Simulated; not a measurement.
# NY, r2SCAN: a self-consistent calculation at fixed positions

Program: an electronic-structure code (development build), plane waves with its own PAW datasets. The cell is a known structure type with other elements put in, at an estimated volume, with no exact symmetry. It was generated, and needn't be a real material.

## Input

Lengths are in Å, energies in eV and positions fractional. Keys for the starting density, mixing and convergence are left out.

```yaml
crystal:
  lattice:
    - [-0.03950209, 2.57935825, 2.57141927]
    - [2.47994112, -0.0127837, 2.54470088]
    - [2.46633715, 2.53903489, 0.00082127]
  atoms:
    - { symbol: "N", position: [0.96708, 0.945574, 0.999788] }
    - { symbol: "Y", position: [0.528925, 0.569922, 0.486924] }
kpoints:
  mp_grid: { grid: [6, 6, 6], shift: [0.0, 0.0, 0.0] }
magnetization:
  spin_polarized: false
scf:
  occupations: { method: fermi_dirac }
  lower_state_search: "off"
hamiltonian:
  pseudopotentials: { kind: paw }
  xc: r2scan
basis:
  ecutwfc: 500
```

## Result

- Free energy: -4247.9215 eV per cell, -2123.9608 eV per atom (its zero depends on the PAW datasets)
- Energy extrapolated to zero smearing: -4247.9215 eV per cell
- Valence electrons: 16
- k-points at the start of the run: 112
- Spin: not polarised

Electrons near each atom are the smooth valence density's integral over a sphere (radii in Å: N 1.02, Y 1.40). The spheres may overlap, only waves up to 11 Å⁻¹ are summed, and the values aren't ionic charges.

| Atom | Electrons |
|---|---|
| N 1 | 4.87 |
| Y 2 | 9.06 |

Long-wave Fourier components of the smooth valence density, as its integral over the cell times exp(-iG·r), in electrons:

| h k l | d, Å | Re | Im |
|---|---|---|---|
| 1 0 0 | 2.972 | -1.66 | 1.67 |
| 0 1 0 | 2.931 | -1.37 | 3.37 |
| 1 1 1 | 2.910 | -1.44 | 4.47 |
| 0 0 1 | 2.910 | -1.61 | -0.41 |
| 1 0 1 | 2.565 | 7.37 | 0.21 |
| 1 1 0 | 2.557 | 6.09 | -0.86 |
| 0 1 1 | 2.492 | 6.69 | -0.44 |
| 2 1 1 | 1.821 | 2.92 | -0.36 |
| 1 -1 0 | 1.806 | 3.78 | 0.34 |
| 0 1 -1 | 1.802 | 3.43 | -0.54 |
| 1 0 -1 | 1.794 | 3.63 | -0.24 |
| 1 2 1 | 1.776 | 2.17 | -0.55 |
| 1 1 2 | 1.769 | 3.23 | -0.12 |
| 2 0 1 | 1.557 | -0.41 | 0.85 |

This state isn't known to be the ground state.
